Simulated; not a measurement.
# Al2Na2H8, a composed functional: a self-consistent calculation at fixed positions

Program: an electronic-structure code (development build), plane waves with its own PAW datasets. The cell is a crystal's, with a point defect. It was generated, and needn't be a real material.

## Input

Lengths are in Å, energies in eV and positions fractional. Keys for the starting density, mixing and convergence are left out.

```yaml
crystal:
  lattice:
    - [0.065883, 5.137842, 0.028721]
    - [4.957806, 0.065883, -0.140104]
    - [2.670141, 2.569412, -5.791487]
  atoms:
    - { symbol: Al, position: [0.501622, 0.500352, 0.002851] }
    - { symbol: Na, position: [0.236973, 0.731547, 0.506324] }
    - { symbol: H, position: [0.312391, 0.904421, 0.653827] }
    - { symbol: H, position: [0.661513, 0.285783, 0.156403] }
    - { symbol: H, position: [0.039649, 0.439528, 0.658974] }
    - { symbol: H, position: [0.201128, 0.551515, 0.149539] }
    - { symbol: H, position: [0.446207, 0.353676, 0.846085] }
    - { symbol: H, position: [0.09305, 0.956342, 0.353882] }
    - { symbol: H, position: [0.694803, 0.804553, 0.84985] }
    - { symbol: H, position: [0.553152, 0.686664, 0.354233] }
    - { symbol: Al, position: [0.008071, 0.003412, 0.995316] }
    - { symbol: Na, position: [0.758269, 0.239694, 0.490373] }
kpoints:
  mp_grid: { grid: [4, 4, 3], shift: [0.5, 0.0, 0.0] }
magnetization:
  spin_polarized: false
scf:
  occupations: { method: fermi_dirac, width: 0.0406 }
  lower_state_search: "off"
hamiltonian:
  pseudopotentials: { kind: paw }
  xc:
    exchange: { pbe: { weight: 1.0, kappa: 0.973, mu: 0.2415 } }
    correlation: pbe
basis:
  ecutwfc: 420
```

## Result

- Free energy: -4185.0858 eV per cell, -348.7572 eV per atom (its zero depends on the PAW datasets)
- Energy extrapolated to zero smearing: -4185.0815 eV per cell
- Valence electrons: 32
- k-points at the start of the run: 24
- Spin: not polarised

Electrons near each atom are the smooth valence density's integral over a sphere (radii in Å: Al 1.40, Na 1.40, H 0.66). The spheres may overlap, only waves up to 11 Å⁻¹ are summed, and the values aren't ionic charges.

| Atom | Electrons |
|---|---|
| Al 1 | 2.58 |
| Na 2 | 9.09 |
| H 3 | 0.60 |
| H 4 | 0.70 |
| H 5 | 0.63 |
| H 6 | 0.71 |
| H 7 | 0.69 |
| H 8 | 0.62 |
| H 9 | 0.73 |
| H 10 | 0.61 |
| Al 11 | 1.34 |
| Na 12 | 8.20 |

Long-wave Fourier components of the smooth valence density, as the integral over the cell of the density times exp(-iG·r), in electrons:

| h k l | d, Å | Re | Im |
|---|---|---|---|
| 0 0 1 | 5.729 | -12.5 | -0.07 |
| 1 0 0 | 4.709 | -0.07 | -0.88 |
| 1 0 1 | 4.665 | -1.15 | 0.77 |
| 0 1 1 | 4.640 | -1.45 | -0.90 |
| 0 1 0 | 4.455 | -1.36 | 0.79 |
| 1 1 1 | 3.613 | -12.4 | -1.80 |
| 1 -1 0 | 3.518 | -12.5 | 1.22 |
| 0 1 2 | 3.109 | -0.25 | 1.18 |
| 1 1 2 | 3.101 | 14.7 | 1.83 |
| 1 0 -1 | 3.083 | -2.83 | 0.93 |
| 1 -1 -1 | 3.065 | 14.4 | -0.92 |
| 1 0 2 | 3.047 | -1.70 | -0.95 |
| 1 1 0 | 3.012 | 14.4 | 1.13 |
| 0 1 -1 | 2.945 | -0.22 | -0.82 |

This state isn't known to be the ground state.
